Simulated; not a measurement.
# CmO, a composed functional: a self-consistent calculation at fixed positions

Program: an electronic-structure code (development build), plane waves with its own PAW datasets. The cell matches entry 1528054 of the Crystallography Open Database, at 1.010 times its volume per atom.

## Input

Lengths are in Å, energies in eV and positions fractional. Keys for the starting density, mixing and convergence are left out.

```yaml
crystal:
  lattice:
    - [0.0, 2.553873, 2.553873]
    - [2.553873, 0.0, 2.553873]
    - [2.553873, 2.553873, 0.0]
  atoms:
    - { symbol: Cm, position: [0.0, 0.0, 0.0] }
    - { symbol: O, position: [0.5, 0.5, 0.5] }
kpoints:
  mp_grid: { grid: [6, 6, 6], shift: [0.0, 0.0, 0.0] }
magnetization:
  spin_polarized: false
scf:
  occupations: { method: fermi_dirac, width: 0.1471 }
  lower_state_search: "off"
hamiltonian:
  pseudopotentials: { kind: paw }
  xc: { exchange: { pbe: 0.7, rpw86: 0.3 }, correlation: pbe }
basis:
  ecutwfc: 420
```

## Result

- Free energy: -16794.5738 eV per cell, -8397.2869 eV per atom (its zero depends on the PAW datasets)
- Energy extrapolated to zero smearing: -16794.1036 eV per cell
- Valence electrons: 24
- k-points at the start of the run: 16
- Spin: not polarised

Electrons near each atom are the smooth valence density's integral over a sphere (radii in Å: Cm 1.40, O 0.95). The spheres may overlap, only waves up to 11 Å⁻¹ are summed, and the values aren't ionic charges.

| Atom | Electrons |
|---|---|
| Cm 1 | 15.51 |
| O 2 | 5.58 |

Long-wave Fourier components of the smooth valence density, as its integral over the cell times exp(-iG·r), in electrons:

| h k l | d, Å | Re | Im |
|---|---|---|---|
| 0 0 1 | 2.949 | 5.07 | 0.00 |
| 0 1 0 | 2.949 | 5.07 | 0.00 |
| 1 0 0 | 2.949 | 5.07 | 0.00 |
| 1 1 1 | 2.949 | 5.07 | 0.00 |
| 0 1 1 | 2.554 | 12.0 | 0.00 |
| 1 0 1 | 2.554 | 12.0 | 0.00 |
| 1 1 0 | 2.554 | 12.0 | 0.00 |
| 1 2 1 | 1.806 | 7.01 | 0.00 |
| 2 1 1 | 1.806 | 7.01 | 0.00 |
| 0 1 -1 | 1.806 | 7.01 | 0.00 |
| 1 0 -1 | 1.806 | 7.01 | 0.00 |
| 1 1 2 | 1.806 | 7.01 | 0.00 |
| 1 -1 0 | 1.806 | 7.01 | 0.00 |
| 0 1 2 | 1.540 | 1.13 | 0.00 |

This state isn't known to be the ground state.
